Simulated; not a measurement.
# H6O4Li2, PBE: a self-consistent calculation at fixed positions

Program: an electronic-structure code (development build), plane waves with its own PAW datasets. The cell is a slab in vacuum. It was generated, and needn't be a real material.

## Input

Lengths are in Å, energies in eV and positions fractional. Keys for the starting density, mixing and convergence are left out.

```yaml
crystal:
  lattice:
    - [3.239769, 0.0, 0.0]
    - [1.299207, -5.367133, 0.0]
    - [0.0, 0.0, 13.346647]
  atoms:
    - { symbol: H, position: [0.299637, 0.88591, 0.289842] }
    - { symbol: H, position: [0.234186, 0.703274, 0.19515] }
    - { symbol: H, position: [0.130563, 0.973637, 0.1073] }
    - { symbol: H, position: [0.207029, 0.147619, 0.195357] }
    - { symbol: O, position: [0.274183, 0.689156, 0.284221] }
    - { symbol: O, position: [0.116305, 0.162384, 0.117647] }
    - { symbol: Li, position: [0.850832, 0.530732, 0.339804] }
    - { symbol: Li, position: [0.569109, 0.315001, 0.069368] }
    - { symbol: H, position: [0.647481, 0.144213, 0.293349] }
    - { symbol: H, position: [0.730368, 0.723799, 0.109149] }
    - { symbol: O, position: [0.919871, 0.179831, 0.313179] }
    - { symbol: O, position: [0.461635, 0.678879, 0.085497] }
kpoints:
  mp_grid: { grid: [6, 4, 1], shift: [0.5, 0.5, 0.0] }
magnetization:
  spin_polarized: false
scf:
  occupations: { method: fermi_dirac }
  lower_state_search: "off"
hamiltonian:
  pseudopotentials: { kind: paw }
  xc: pbe
basis:
  ecutwfc: 420
```

## Result

- Free energy: -2777.2148 eV per cell, -231.4346 eV per atom (its zero depends on the PAW datasets)
- Energy extrapolated to zero smearing: -2777.2148 eV per cell
- Valence electrons: 36
- k-points at the start of the run: 12
- Spin: not polarised

Electrons near each atom are the smooth valence density's integral over a sphere (radii in Å: H 0.66, O 0.95, Li 1.40). The spheres may overlap, only waves up to 11 Å⁻¹ are summed, and the values aren't ionic charges.

| Atom | Electrons |
|---|---|
| H 1 | 0.76 |
| H 2 | 0.67 |
| H 3 | 0.89 |
| H 4 | 0.82 |
| O 5 | 5.78 |
| O 6 | 5.91 |
| Li 7 | 3.27 |
| Li 8 | 3.36 |
| H 9 | 1.02 |
| H 10 | 0.96 |
| O 11 | 5.77 |
| O 12 | 5.76 |

Long-wave Fourier components of the smooth valence density, as its integral over the cell times exp(-iG·r), in electrons:

| h k l | d, Å | Re | Im |
|---|---|---|---|
| 0 0 1 | 13.347 | 8.62 | -26.9 |
| 0 0 2 | 6.673 | -7.90 | -5.75 |
| 0 1 0 | 5.367 | -0.54 | -0.40 |
| 0 1 1 | 4.980 | -0.18 | 0.34 |
| 0 1 -1 | 4.980 | 0.42 | 0.55 |
| 0 0 3 | 4.449 | 6.88 | -5.37 |
| 0 1 2 | 4.182 | -0.88 | -1.73 |
| 0 1 -2 | 4.182 | -1.09 | 0.83 |
| 0 1 3 | 3.425 | -4.70 | 1.00 |
| 0 1 -3 | 3.425 | -0.40 | -0.01 |
| 0 0 4 | 3.337 | -6.18 | -17.4 |
| 1 0 0 | 3.149 | 1.74 | -5.12 |
| 1 0 1 | 3.065 | -8.77 | -6.67 |
| 1 0 -1 | 3.065 | -0.38 | -0.23 |

This state isn't known to be the ground state.
